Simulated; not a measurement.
# Nb11Pd8, a composed functional: a self-consistent calculation at fixed positions

Program: an electronic-structure code (development build), plane waves with its own PAW datasets. The cell is a crystal's, with a point defect. It was generated, and needn't be a real material.

## Input

Lengths are in Å, energies in eV and positions fractional. Keys for the starting density, mixing and convergence are left out.

```yaml
crystal:
  lattice:
    - [3.17369, 6.359998, 0.035969]
    - [6.347498, -5.9e-05, 0.008815]
    - [-1.596757, -1.625429, -7.171999]
  atoms:
    - { symbol: Nb, position: [0.292849, 0.135821, 0.190333] }
    - { symbol: Nb, position: [0.800505, 0.40001, 0.212024] }
    - { symbol: Nb, position: [0.812083, 0.88444, 0.199212] }
    - { symbol: Nb, position: [0.182922, 0.105733, 0.795366] }
    - { symbol: Nb, position: [0.200945, 0.593399, 0.797542] }
    - { symbol: Nb, position: [0.704267, 0.338999, 0.796141] }
    - { symbol: Nb, position: [0.704865, 0.848124, 0.800168] }
    - { symbol: Pd, position: [0.900684, 0.449409, 0.598855] }
    - { symbol: Pd, position: [0.89453, 0.954387, 0.595551] }
    - { symbol: Pd, position: [0.394256, 0.199811, 0.605195] }
    - { symbol: Pd, position: [0.41149, 0.695147, 0.609391] }
    - { symbol: Pd, position: [0.602687, 0.292569, 0.392557] }
    - { symbol: Pd, position: [0.607038, 0.801234, 0.409611] }
    - { symbol: Pd, position: [0.098947, 0.044168, 0.395783] }
    - { symbol: Pd, position: [0.102899, 0.538635, 0.401679] }
    - { symbol: Nb, position: [0.995705, 0.008054, 0.996498] }
    - { symbol: Nb, position: [0.007339, 0.501192, 0.014038] }
    - { symbol: Nb, position: [0.519986, 0.243227, 0.011151] }
    - { symbol: Nb, position: [0.510261, 0.753639, 0.010062] }
kpoints:
  mp_grid: { grid: [3, 3, 3], shift: [0.5, 0.5, 0.5] }
magnetization:
  spin_polarized: false
scf:
  occupations: { method: cold, width: 0.209 }
  lower_state_search: "off"
hamiltonian:
  pseudopotentials: { kind: paw }
  xc: { exchange: { b88: 0.64, slater: 0.36 }, correlation: pbe }
basis:
  ecutwfc: 420
```

## Result

- Free energy: -104919.2155 eV per cell, -5522.0640 eV per atom (its zero depends on the PAW datasets)
- Energy extrapolated to zero smearing: -104919.2244 eV per cell
- Valence electrons: 287
- k-points at the start of the run: 14
- Spin: not polarised

Electrons near each atom are the smooth valence density's integral over a sphere (radii in Å: Nb 1.40, Pd 1.40). The spheres may overlap, only waves up to 11 Å⁻¹ are summed, and the values aren't ionic charges.

| Atom | Electrons |
|---|---|
| Nb 1 | 11.86 |
| Nb 2 | 11.87 |
| Nb 3 | 11.92 |
| Nb 4 | 11.78 |
| Nb 5 | 11.66 |
| Nb 6 | 11.80 |
| Nb 7 | 11.82 |
| Pd 8 | 17.74 |
| Pd 9 | 17.75 |
| Pd 10 | 17.69 |
| Pd 11 | 17.59 |
| Pd 12 | 17.58 |
| Pd 13 | 17.62 |
| Pd 14 | 17.60 |
| Pd 15 | 17.62 |
| Nb 16 | 12.05 |
| Nb 17 | 11.94 |
| Nb 18 | 11.90 |
| Nb 19 | 11.91 |

Long-wave Fourier components of the smooth valence density, as its integral over the cell times exp(-iG·r), in electrons:

| h k l | d, Å | Re | Im |
|---|---|---|---|
| 0 0 1 | 7.162 | -36.8 | 9.50 |
| 1 0 0 | 6.196 | 6.30 | 14.0 |
| 0 1 0 | 5.653 | 7.48 | -10.1 |
| 1 1 0 | 5.434 | -10.8 | -3.81 |
| 1 0 -1 | 5.318 | -8.67 | 6.17 |
| 1 1 -1 | 5.103 | 1.41 | -9.41 |
| 0 1 -1 | 4.662 | 9.96 | 2.89 |
| 0 1 1 | 4.242 | -3.72 | -6.91 |
| 1 0 1 | 4.236 | 9.09 | -2.28 |
| 1 1 1 | 3.825 | -3.27 | 7.24 |
| 0 0 2 | 3.581 | 16.8 | 0.49 |
| 1 -1 0 | 3.518 | 5.95 | -2.92 |
| 1 1 -2 | 3.494 | 4.97 | -4.62 |
| 2 1 -1 | 3.473 | -8.32 | 0.12 |

This state isn't known to be the ground state.
